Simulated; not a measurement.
# Pb3C6Pd6, r2SCAN: a self-consistent calculation at fixed positions

Program: an electronic-structure code (development build), plane waves with its own PAW datasets. The cell is a known structure type with other elements put in, at an estimated volume. It was generated, and needn't be a real material.

## Input

Lengths are in Å, energies in eV and positions fractional. Keys for the starting density, mixing and convergence are left out.

```yaml
crystal:
  lattice:
    - [8.44672461, 0.0, 0.0]
    - [-4.22335734, 7.31507697, 0.0]
    - [0.0, 0.0, 3.72900727]
  atoms:
    - { symbol: Pb, position: [0.5, 0.5, 0.5] }
    - { symbol: Pb, position: [0.0, 0.5, 0.5] }
    - { symbol: Pb, position: [0.5, 0.0, 0.5] }
    - { symbol: C, position: [0.9108, 0.8216, 0.0] }
    - { symbol: C, position: [0.0892, 0.9108, 0.0] }
    - { symbol: C, position: [0.1784, 0.0892, 0.0] }
    - { symbol: C, position: [0.0892, 0.1784, 0.0] }
    - { symbol: C, position: [0.9108, 0.0892, 0.0] }
    - { symbol: C, position: [0.8216, 0.9108, 0.0] }
    - { symbol: Pd, position: [0.79572, 0.59144, 0.0] }
    - { symbol: Pd, position: [0.20428, 0.79572, 0.0] }
    - { symbol: Pd, position: [0.40856, 0.20428, 0.0] }
    - { symbol: Pd, position: [0.20428, 0.40856, 0.0] }
    - { symbol: Pd, position: [0.79572, 0.20428, 0.0] }
    - { symbol: Pd, position: [0.59144, 0.79572, 0.0] }
kpoints:
  mp_grid: { grid: [3, 3, 5], shift: [0.0, 0.0, 0.5] }
magnetization:
  spin_polarized: false
scf:
  occupations: { method: gaussian, width: 0.0666 }
  lower_state_search: "off"
hamiltonian:
  pseudopotentials: { kind: paw }
  xc: r2scan
basis:
  ecutwfc: 500
```

## Result

- Free energy: -79172.9161 eV per cell, -5278.1944 eV per atom (its zero depends on the PAW datasets)
- Energy extrapolated to zero smearing: -79172.9079 eV per cell
- Valence electrons: 174
- k-points at the start of the run: 9
- Spin: not polarised

Electrons near each atom are the smooth valence density's integral over a sphere (radii in Å: Pb 1.40, C 1.06, Pd 1.40). The spheres may overlap, only waves up to 11 Å⁻¹ are summed, and the values aren't ionic charges.

| Atom | Electrons |
|---|---|
| Pb 1 | 12.10 |
| Pb 2 | 12.10 |
| Pb 3 | 12.10 |
| C 4 | 5.39 |
| C 5 | 5.39 |
| C 6 | 5.39 |
| C 7 | 5.39 |
| C 8 | 5.39 |
| C 9 | 5.39 |
| Pd 10 | 17.84 |
| Pd 11 | 17.84 |
| Pd 12 | 17.84 |
| Pd 13 | 17.84 |
| Pd 14 | 17.84 |
| Pd 15 | 17.84 |

Long-wave Fourier components of the smooth valence density, as its integral over the cell times exp(-iG·r), in electrons:

| h k l | d, Å | Re | Im |
|---|---|---|---|
| 0 1 0 | 7.315 | -5.85 | 0.00 |
| 1 0 0 | 7.315 | -5.85 | 0.00 |
| 1 -1 0 | 7.315 | -5.85 | 0.00 |
| 1 1 0 | 4.223 | -19.9 | 0.00 |
| 1 -2 0 | 4.223 | -19.9 | 0.00 |
| 2 -1 0 | 4.223 | -19.9 | 0.00 |
| 0 0 1 | 3.729 | 70.0 | 0.00 |
| 0 2 0 | 3.658 | -5.49 | 0.00 |
| 2 0 0 | 3.658 | -5.49 | 0.00 |
| 2 -2 0 | 3.658 | -5.49 | 0.00 |
| 0 1 1 | 3.322 | 12.5 | 0.00 |
| 0 1 -1 | 3.322 | 12.5 | 0.00 |
| 1 0 1 | 3.322 | 12.5 | 0.00 |
| 1 0 -1 | 3.322 | 12.5 | 0.00 |

This state isn't known to be the ground state.
